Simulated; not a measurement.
# N4Be4Ca2, a composed functional: a self-consistent calculation at fixed positions

Program: an electronic-structure code (development build), plane waves with its own PAW datasets. The cell is strained, with displaced atoms. It was generated, and needn't be a real material.

## Input

Lengths are in Å, energies in eV and positions fractional. Keys for the starting density, mixing and convergence are left out.

```yaml
crystal:
  lattice:
    - [-2.769762, 2.765547, 3.336139]
    - [2.759803, -2.83383, 3.383288]
    - [2.755733, 2.819801, -3.391339]
  atoms:
    - { symbol: "N", position: [0.305362, 0.824889, 0.142841] }
    - { symbol: "N", position: [0.836125, 0.65114, 0.510733] }
    - { symbol: "N", position: [0.686561, 0.165096, 0.854062] }
    - { symbol: "N", position: [0.175009, 0.304919, 0.486889] }
    - { symbol: Be, position: [0.895397, 0.385658, 0.27114] }
    - { symbol: Be, position: [0.366456, 0.1284, 0.485746] }
    - { symbol: Be, position: [0.114332, 0.641284, 0.724595] }
    - { symbol: Be, position: [0.615133, 0.884889, 0.515583] }
    - { symbol: Ca, position: [0.227974, 0.237362, 0.967531] }
    - { symbol: Ca, position: [0.73513, 0.741263, 0.969935] }
kpoints:
  mp_grid: { grid: [4, 4, 5], shift: [0.5, 0.0, 0.5] }
magnetization:
  spin_polarized: false
scf:
  occupations: { method: gaussian, width: 0.0314 }
  lower_state_search: "off"
hamiltonian:
  pseudopotentials: { kind: paw }
  xc: { exchange: { rpw86: 0.68, rpbe: 0.32 }, correlation: pbe }
basis:
  ecutwfc: 420
```

## Result

- Free energy: -5599.6898 eV per cell, -559.9690 eV per atom (its zero depends on the PAW datasets)
- Energy extrapolated to zero smearing: -5599.6898 eV per cell
- Valence electrons: 48
- k-points at the start of the run: 40
- Spin: not polarised

Electrons near each atom are the smooth valence density's integral over a sphere (radii in Å: N 1.02, Be 1.31, Ca 1.40). The spheres may overlap, only waves up to 11 Å⁻¹ are summed, and the values aren't ionic charges.

| Atom | Electrons |
|---|---|
| N 1 | 5.04 |
| N 2 | 5.19 |
| N 3 | 5.09 |
| N 4 | 5.15 |
| Be 5 | 4.11 |
| Be 6 | 4.18 |
| Be 7 | 4.36 |
| Be 8 | 3.55 |
| Ca 9 | 8.59 |
| Ca 10 | 8.61 |

Long-wave Fourier components of the smooth valence density, as the integral over the cell of the density times exp(-iG·r), in electrons:

| h k l | d, Å | Re | Im |
|---|---|---|---|
| 0 1 -1 | 4.338 | 1.58 | 0.46 |
| 1 0 -1 | 4.269 | 1.08 | 0.37 |
| 0 1 0 | 4.257 | 0.41 | -0.38 |
| 1 0 0 | 4.253 | 1.54 | -0.34 |
| 1 -1 0 | 3.934 | 8.01 | -0.23 |
| 0 0 1 | 3.914 | 8.12 | 2.68 |
| 1 1 -1 | 3.359 | 6.19 | 1.13 |
| 1 -1 1 | 2.792 | 2.47 | 3.18 |
| 1 -1 -1 | 2.758 | 3.17 | -0.67 |
| 0 2 -1 | 2.570 | -13.6 | 1.25 |
| 1 1 -2 | 2.570 | -13.0 | 1.62 |
| 2 0 -1 | 2.540 | -12.9 | -0.88 |
| 1 1 0 | 2.529 | -12.5 | -2.11 |
| 1 -2 1 | 2.353 | 5.90 | -1.96 |

This state isn't known to be the ground state.
